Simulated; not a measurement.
# SnF2N2H4, r2SCAN: a self-consistent calculation at fixed positions

Program: an electronic-structure code (development build), plane waves with its own PAW datasets. The cell is a slab in vacuum. It was generated, and needn't be a real material.

## Input

Lengths are in Å, energies in eV and positions fractional. Keys for the starting density, mixing and convergence are left out.

```yaml
crystal:
  lattice:
    - [3.312947, 0.0, 0.0]
    - [-1.616437, 6.490605, 0.0]
    - [0.0, 0.0, 20.16552816]
  atoms:
    - { symbol: Sn, position: [0.944005, 0.850434, 0.47103898] }
    - { symbol: F, position: [0.671444, 0.371726, 0.5784886] }
    - { symbol: F, position: [0.920348, 0.856999, 0.56487887] }
    - { symbol: "N", position: [0.53134, 0.071212, 0.4676082] }
    - { symbol: "N", position: [0.303898, 0.622615, 0.47167227] }
    - { symbol: H, position: [0.595851, 0.171133, 0.4215114] }
    - { symbol: H, position: [0.24004, 0.53407, 0.51367951] }
    - { symbol: H, position: [0.578033, 0.167973, 0.5048416] }
    - { symbol: H, position: [0.268811, 0.526495, 0.42584918] }
kpoints:
  mp_grid: { grid: [6, 3, 1], shift: [0.0, 0.0, 0.0] }
magnetization:
  spin_polarized: false
scf:
  occupations: { method: fermi_dirac }
  lower_state_search: "off"
hamiltonian:
  pseudopotentials: { kind: paw }
  xc: r2scan
efield:
  axis: 3
  dipole_correction: true
basis:
  ecutwfc: 500
```

## Result

- Free energy: -8489.6155 eV per cell, -943.2906 eV per atom (its zero depends on the PAW datasets)
- Energy extrapolated to zero smearing: -8489.5580 eV per cell
- Valence electrons: 42
- k-points at the start of the run: 10
- Spin: not polarised

Electrons near each atom are the smooth valence density's integral over a sphere (radii in Å: Sn 1.40, F 0.96, N 1.02, H 0.66). The spheres may overlap, only waves up to 11 Å⁻¹ are summed, and the values aren't ionic charges.

| Atom | Electrons |
|---|---|
| Sn 1 | 12.55 |
| F 2 | 6.50 |
| F 3 | 6.73 |
| N 4 | 5.24 |
| N 5 | 5.18 |
| H 6 | 0.78 |
| H 7 | 0.90 |
| H 8 | 1.00 |
| H 9 | 0.80 |

Long-wave Fourier components of the smooth valence density, as its integral over the cell times exp(-iG·r), in electrons:

| h k l | d, Å | Re | Im |
|---|---|---|---|
| 0 0 1 | 20.166 | -39.5 | 1.15 |
| 0 0 2 | 10.083 | 32.6 | -1.48 |
| 0 0 3 | 6.722 | -22.9 | 0.41 |
| 0 1 0 | 6.491 | 6.59 | 10.1 |
| 0 1 1 | 6.178 | -4.71 | -12.0 |
| 0 1 -1 | 6.178 | -8.50 | -8.07 |
| 0 1 2 | 5.458 | 3.15 | 13.3 |
| 0 1 -2 | 5.458 | 10.0 | 6.21 |
| 0 0 4 | 5.041 | 12.5 | 2.18 |
| 0 1 3 | 4.669 | -1.97 | -13.6 |
| 0 1 -3 | 4.669 | -10.8 | -4.70 |
| 0 0 5 | 4.033 | -3.33 | -5.92 |
| 0 1 4 | 3.982 | 1.00 | 12.6 |
| 0 1 -4 | 3.982 | 10.6 | 3.42 |

This state isn't known to be the ground state.
